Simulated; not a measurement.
# VF3K, a composed functional: a self-consistent calculation at fixed positions

Program: an electronic-structure code (development build), plane waves with its own PAW datasets. The cell is strained, with displaced atoms. It was generated, and needn't be a real material.

## Input

Lengths are in Å, energies in eV and positions fractional. Keys for the starting density, mixing and convergence are left out.

```yaml
crystal:
  lattice:
    - [4.012399, 0.006516, -0.029439]
    - [0.006516, 4.028179, -0.010271]
    - [-0.029439, -0.010271, 4.135757]
  atoms:
    - { symbol: V, position: [0.500712, 0.52051, 0.462461], spin: 2.0 }
    - { symbol: F, position: [0.503805, 0.487964, 0.001751] }
    - { symbol: F, position: [0.985394, 0.495336, 0.570345] }
    - { symbol: F, position: [0.515466, 0.969651, 0.476172] }
    - { symbol: K, position: [0.001348, 0.968145, 0.004436] }
kpoints:
  mp_grid: { grid: [5, 5, 4], shift: [0, 0, 0] }
magnetization:
  spin_polarized: true
scf:
  occupations: { method: fermi_dirac }
hamiltonian:
  pseudopotentials: { kind: paw }
  xc:
    exchange: pbe
    correlation: pbe
    exx: { coeff: 0.459, omega: 0.213 }
basis:
  ecutwfc: 420
```

## Result

- Free energy: -6881.1866 eV per cell, -1376.2373 eV per atom (its zero depends on the PAW datasets)
- Energy extrapolated to zero smearing: -6881.1866 eV per cell
- Valence electrons: 43
- k-points at the start of the run: 51
- Spin: collinear
- Total spin moment of the cell: about 3.0 μB

Electrons near each atom are the smooth valence density's integral over a sphere (radii in Å: V 1.40, F 0.96, K 1.40). The spheres may overlap, only waves up to 11 Å⁻¹ are summed, and the values aren't ionic charges. The spin moments are the program's own, from other spheres that don't overlap.

| Atom | Electrons | Spin moment, μB |
|---|---|---|
| V 1 | 12.80 | 2.04 |
| F 2 | 6.83 | 0.03 |
| F 3 | 6.82 | 0.02 |
| F 4 | 6.87 | 0.04 |
| K 5 | 7.84 | 0.00 |

Long-wave Fourier components of the smooth valence density, as its integral over the cell times exp(-iG·r), in electrons:

| h k l | d, Å | Re | Im |
|---|---|---|---|
| 0 0 1 | 4.135 | -8.94 | -0.82 |
| 0 1 0 | 4.028 | -9.98 | 3.05 |
| 1 0 0 | 4.012 | -9.82 | 1.33 |
| 1 0 -1 | 2.901 | 8.00 | -5.96 |
| 0 1 -1 | 2.893 | 6.37 | -0.06 |
| 0 1 1 | 2.878 | 7.36 | -2.66 |
| 1 0 1 | 2.859 | 7.65 | 4.07 |
| 1 1 0 | 2.847 | 7.42 | -1.06 |
| 1 -1 0 | 2.838 | 7.54 | 0.68 |
| 1 1 -1 | 2.360 | 10.7 | 5.98 |
| 1 -1 -1 | 2.347 | 9.94 | -0.04 |
| 1 -1 1 | 2.333 | 10.9 | -6.28 |
| 1 1 1 | 2.330 | 10.5 | -0.26 |
| 0 0 2 | 2.068 | 19.4 | 0.50 |

This state isn't known to be the ground state.
